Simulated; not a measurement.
# Hf2Ce2Si2, PBE +U: a self-consistent calculation at fixed positions

Program: an electronic-structure code (development build), plane waves with its own PAW datasets. The cell is a known structure type with other elements put in, then strained and with its atoms displaced. It was generated, and needn't be a real material.

## Input

Lengths are in Å, energies in eV and positions fractional. Keys for the starting density, mixing and convergence are left out.

```yaml
crystal:
  lattice:
    - [-0.216262, 4.277324, 0.059642]
    - [4.338519, -0.216262, 0.051733]
    - [1.966094, 1.920968, -7.948737]
  atoms:
    - { symbol: Hf, position: [0.461721, 0.984256, 0.019597] }
    - { symbol: Hf, position: [0.985621, 0.510426, 0.994508] }
    - { symbol: Ce, position: [0.331453, 0.292792, 0.359981], spin: 1.0 }
    - { symbol: Ce, position: [0.577412, 0.630949, 0.661929], spin: 1.0 }
    - { symbol: Si, position: [0.035568, 0.133874, 0.72848] }
    - { symbol: Si, position: [0.805086, 0.83306, 0.269292] }
kpoints:
  mp_grid: { grid: [4, 4, 3], shift: [0.0, 0.0, 0.5] }
magnetization:
  spin_polarized: true
scf:
  occupations: { method: cold, width: 0.0196 }
hamiltonian:
  pseudopotentials: { kind: paw }
  xc: pbe
  hubbard:
    projectors: all-electron-ortho-atomic
    sites: [{ species: Ce, l: f, u_eff: 4.47 }]
basis:
  ecutwfc: 420
```

## Result

- Free energy: -45866.0152 eV per cell, -7644.3359 eV per atom (its zero depends on the PAW datasets)
- Energy extrapolated to zero smearing: -45866.0153 eV per cell
- Valence electrons: 84
- k-points at the start of the run: 26
- Spin: collinear
- Total spin moment of the cell: about 2.2 μB

Electrons near each atom are the smooth valence density's integral over a sphere (radii in Å: Hf 1.40, Ce 1.40, Si 1.40). The spheres may overlap, only waves up to 11 Å⁻¹ are summed, and the values aren't ionic charges. The spin moments are the program's own, from other spheres that don't overlap.

| Atom | Electrons | Spin moment, μB |
|---|---|---|
| Hf 1 | 23.96 | -0.03 |
| Hf 2 | 23.95 | 0.01 |
| Ce 3 | 9.38 | 0.98 |
| Ce 4 | 9.38 | 0.99 |
| Si 5 | 3.30 | -0.01 |
| Si 6 | 3.33 | -0.01 |

Long-wave Fourier components of the smooth valence density, as its integral over the cell times exp(-iG·r), in electrons:

| h k l | d, Å | Re | Im |
|---|---|---|---|
| 0 0 1 | 8.000 | 35.6 | -1.32 |
| 0 1 0 | 4.199 | -4.29 | 2.04 |
| 1 0 0 | 4.147 | -6.36 | -4.33 |
| 0 1 1 | 4.145 | -2.81 | -0.51 |
| 1 0 1 | 4.087 | -0.06 | 0.85 |
| 0 0 2 | 4.000 | 31.7 | -3.03 |
| 0 1 -1 | 3.401 | 7.40 | 9.12 |
| 1 0 -1 | 3.377 | 9.26 | -2.95 |
| 0 1 2 | 3.316 | 8.02 | -1.99 |
| 1 0 2 | 3.282 | 6.85 | 3.18 |
| 1 -1 0 | 3.199 | -23.6 | -3.85 |
| 1 -1 -1 | 2.973 | -36.5 | -6.88 |
| 1 -1 1 | 2.967 | -41.9 | -3.73 |
| 1 1 1 | 2.892 | -24.5 | 0.07 |

This state isn't known to be the ground state. An open f shell has many self-consistent states, and a run often ends in a higher one.
